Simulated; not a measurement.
# Ba2Ge2Cl2, a composed functional: a self-consistent calculation at fixed positions

Program: an electronic-structure code (development build), plane waves with its own PAW datasets. The cell is a known structure type with other elements put in, then strained and with its atoms displaced. It was generated, and needn't be a real material.

## Input

Lengths are in Å, energies in eV and positions fractional. Keys for the starting density, mixing and convergence are left out.

```yaml
crystal:
  lattice:
    - [4.751382, -0.055918, 0.045483]
    - [-2.424118, 4.293588, -0.046805]
    - [0.090967, -0.055571, 9.942816]
  atoms:
    - { symbol: Ba, position: [0.987366, 0.967026, 0.062575] }
    - { symbol: Ba, position: [0.995299, 0.957486, 0.511789] }
    - { symbol: Ge, position: [0.405777, 0.746614, 0.735268] }
    - { symbol: Ge, position: [0.587353, 0.358857, 0.234501] }
    - { symbol: Cl, position: [0.328561, 0.694389, 0.246893] }
    - { symbol: Cl, position: [0.67768, 0.338609, 0.767886] }
kpoints:
  mp_grid: { grid: [5, 4, 2], shift: [0.5, 0.5, 0.0] }
magnetization:
  spin_polarized: false
scf:
  occupations: { method: fermi_dirac, width: 0.0602 }
  lower_state_search: "off"
hamiltonian:
  pseudopotentials: { kind: paw }
  xc: { exchange: rpw86, correlation: pbe }
basis:
  ecutwfc: 420
```

## Result

- Free energy: -22857.1637 eV per cell, -3809.5273 eV per atom (its zero depends on the PAW datasets)
- Energy extrapolated to zero smearing: -22857.1338 eV per cell
- Valence electrons: 62
- k-points at the start of the run: 20
- Spin: not polarised

Electrons near each atom are the smooth valence density's integral over a sphere (radii in Å: Ba 1.40, Ge 1.40, Cl 1.28). The spheres may overlap, only waves up to 11 Å⁻¹ are summed, and the values aren't ionic charges.

| Atom | Electrons |
|---|---|
| Ba 1 | 7.37 |
| Ba 2 | 7.32 |
| Ge 3 | 12.63 |
| Ge 4 | 12.81 |
| Cl 5 | 6.23 |
| Cl 6 | 6.16 |

Long-wave Fourier components of the smooth valence density, as its integral over the cell times exp(-iG·r), in electrons:

| h k l | d, Å | Re | Im |
|---|---|---|---|
| 0 0 1 | 9.941 | 0.30 | -2.79 |
| 0 0 2 | 4.971 | -23.5 | -8.92 |
| 0 1 0 | 4.265 | -1.19 | 5.67 |
| 1 -1 0 | 4.191 | 0.13 | -4.37 |
| 1 0 0 | 4.110 | -13.0 | 0.29 |
| 0 1 -1 | 3.935 | 9.70 | -6.97 |
| 0 1 1 | 3.904 | -12.2 | 1.71 |
| 1 -1 1 | 3.892 | -12.9 | -10.1 |
| 1 -1 -1 | 3.832 | 13.1 | 6.57 |
| 1 0 1 | 3.813 | 3.00 | 0.69 |
| 1 0 -1 | 3.784 | -4.40 | 2.80 |
| 0 0 3 | 3.314 | -4.09 | -2.61 |
| 0 1 -2 | 3.254 | 14.2 | 1.35 |
| 1 -1 2 | 3.239 | 15.0 | -2.25 |

This state isn't known to be the ground state.
